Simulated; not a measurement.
# Hg2H4O8, a composed functional: a self-consistent calculation at fixed positions

Program: an electronic-structure code (development build), plane waves with its own PAW datasets. The cell is a known structure type with other elements put in, at an estimated volume. It was generated, and needn't be a real material.

## Input

Lengths are in Å, energies in eV and positions fractional. Keys for the starting density, mixing and convergence are left out.

```yaml
crystal:
  lattice:
    - [0.0, 4.125607, 4.125607]
    - [4.125607, 0.0, 4.125607]
    - [4.125607, 4.125607, 0.0]
  atoms:
    - { symbol: Hg, position: [0.375, 0.375, 0.375] }
    - { symbol: Hg, position: [0.625, 0.625, 0.625] }
    - { symbol: H, position: [0.0, 0.0, 0.0] }
    - { symbol: H, position: [0.5, 0.0, 0.0] }
    - { symbol: H, position: [0.0, 0.0, 0.5] }
    - { symbol: H, position: [0.0, 0.5, 0.0] }
    - { symbol: O, position: [0.22968, 0.22968, 0.22968] }
    - { symbol: O, position: [0.18904, 0.77032, 0.77032] }
    - { symbol: O, position: [0.22968, 0.22968, 0.81096] }
    - { symbol: O, position: [0.77032, 0.18904, 0.77032] }
    - { symbol: O, position: [0.81096, 0.22968, 0.22968] }
    - { symbol: O, position: [0.77032, 0.77032, 0.77032] }
    - { symbol: O, position: [0.22968, 0.81096, 0.22968] }
    - { symbol: O, position: [0.77032, 0.77032, 0.18904] }
kpoints:
  mp_grid: { grid: [4, 4, 4], shift: [0.0, 0.0, 0.0] }
magnetization:
  spin_polarized: false
scf:
  occupations: { method: cold, width: 0.0104 }
  lower_state_search: "off"
hamiltonian:
  pseudopotentials: { kind: paw }
  xc: { exchange: pbe, correlation: none }
basis:
  ecutwfc: 420
```

## Result

- Free energy: -31864.5191 eV per cell, -2276.0371 eV per atom (its zero depends on the PAW datasets)
- Energy extrapolated to zero smearing: -31864.5188 eV per cell
- Valence electrons: 92
- k-points at the start of the run: 8
- Spin: not polarised

Electrons near each atom are the smooth valence density's integral over a sphere (radii in Å: Hg 1.40, H 0.66, O 0.95). The spheres may overlap, only waves up to 11 Å⁻¹ are summed, and the values aren't ionic charges.

| Atom | Electrons |
|---|---|
| Hg 1 | 18.73 |
| Hg 2 | 18.73 |
| H 3 | 0.34 |
| H 4 | 0.34 |
| H 5 | 0.34 |
| H 6 | 0.34 |
| O 7 | 5.35 |
| O 8 | 5.35 |
| O 9 | 5.35 |
| O 10 | 5.35 |
| O 11 | 5.35 |
| O 12 | 5.35 |
| O 13 | 5.35 |
| O 14 | 5.35 |

Long-wave Fourier components of the smooth valence density, as its integral over the cell times exp(-iG·r), in electrons:

| h k l | d, Å | Re | Im |
|---|---|---|---|
| 0 0 1 | 4.764 | -13.3 | 0.00 |
| 0 1 0 | 4.764 | -13.3 | 0.00 |
| 1 0 0 | 4.764 | -13.3 | 0.00 |
| 1 1 1 | 4.764 | 13.3 | 0.00 |
| 0 1 -1 | 2.917 | 26.1 | 0.00 |
| 1 0 -1 | 2.917 | 26.1 | 0.00 |
| 1 1 2 | 2.917 | -26.1 | 0.00 |
| 1 -1 0 | 2.917 | 26.1 | 0.00 |
| 1 2 1 | 2.917 | -26.1 | 0.00 |
| 2 1 1 | 2.917 | -26.1 | 0.00 |
| 0 1 2 | 2.488 | 13.4 | 0.00 |
| 0 2 1 | 2.488 | 13.4 | 0.00 |
| 1 0 2 | 2.488 | 13.4 | 0.00 |
| 1 1 -1 | 2.488 | -13.4 | 0.00 |

This state isn't known to be the ground state.
